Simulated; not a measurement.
# OCH4, a composed functional: a self-consistent calculation at fixed positions

Program: an electronic-structure code (development build), plane waves with its own PAW datasets. The system is an isolated atom, molecule or cluster in a periodic box.

## Input

Lengths are in Å, energies in eV and positions fractional. Keys for the starting density, mixing and convergence are left out.

```yaml
crystal:
  lattice:
    - [14.436581, 0.0, 0.0]
    - [0.0, 13.579488, 0.0]
    - [0.0, 0.0, 13.37671]
  atoms:
    - { symbol: O, position: [0.543689526, 0.435247911, 0.560168072] }
    - { symbol: C, position: [0.467920164, 0.489550274, 0.51725411] }
    - { symbol: H, position: [0.5924586, 0.433264062, 0.508676421] }
    - { symbol: H, position: [0.463768056, 0.480280054, 0.439831928] }
    - { symbol: H, position: [0.4075414, 0.467917396, 0.551734074] }
    - { symbol: H, position: [0.481636706, 0.566735938, 0.531279351] }
kpoints:
  mp_grid: { grid: [1, 1, 1], shift: [0.0, 0.0, 0.0] }
magnetization:
  spin_polarized: false
scf:
  occupations: { method: cold, width: 0.0206 }
  lower_state_search: "off"
hamiltonian:
  pseudopotentials: { kind: paw }
  xc: { exchange: { b88: 0.78, rpbe: 0.22 }, correlation: pbe }
basis:
  ecutwfc: 420
```

## Result

- Free energy: -884.3842 eV per cell, -147.3974 eV per atom (its zero depends on the PAW datasets)
- Energy extrapolated to zero smearing: -884.3842 eV per cell
- Valence electrons: 14
- k-points at the start of the run: 1
- Spin: not polarised

Electrons near each atom are the smooth valence density's integral over a sphere (radii in Å: O 0.95, C 1.06, H 0.66). The spheres may overlap, only waves up to 11 Å⁻¹ are summed, and the values aren't ionic charges.

| Atom | Electrons |
|---|---|
| O 1 | 5.93 |
| C 2 | 4.85 |
| H 3 | 1.02 |
| H 4 | 0.95 |
| H 5 | 0.97 |
| H 6 | 0.90 |

Long-wave Fourier components of the smooth valence density, as its integral over the cell times exp(-iG·r), in electrons:

| h k l | d, Å | Re | Im |
|---|---|---|---|
| 1 0 0 | 14.437 | -13.1 | 0.50 |
| 0 1 0 | 13.579 | -13.0 | -2.96 |
| 0 0 1 | 13.377 | -13.1 | 2.93 |
| 1 1 0 | 9.891 | 12.9 | 2.39 |
| 1 -1 0 | 9.891 | 11.5 | -3.08 |
| 1 0 1 | 9.812 | 11.8 | -3.15 |
| 1 0 -1 | 9.812 | 12.8 | 2.32 |
| 0 1 1 | 9.530 | 13.1 | 0.05 |
| 0 1 -1 | 9.530 | 11.3 | 5.37 |
| 1 1 1 | 7.953 | -12.5 | 0.49 |
| 1 1 -1 | 7.953 | -11.6 | -4.96 |
| 1 -1 1 | 7.953 | -9.48 | 5.02 |
| 1 -1 -1 | 7.953 | -12.0 | 0.54 |
| 2 0 0 | 7.218 | 10.8 | -0.94 |

This state isn't known to be the ground state.
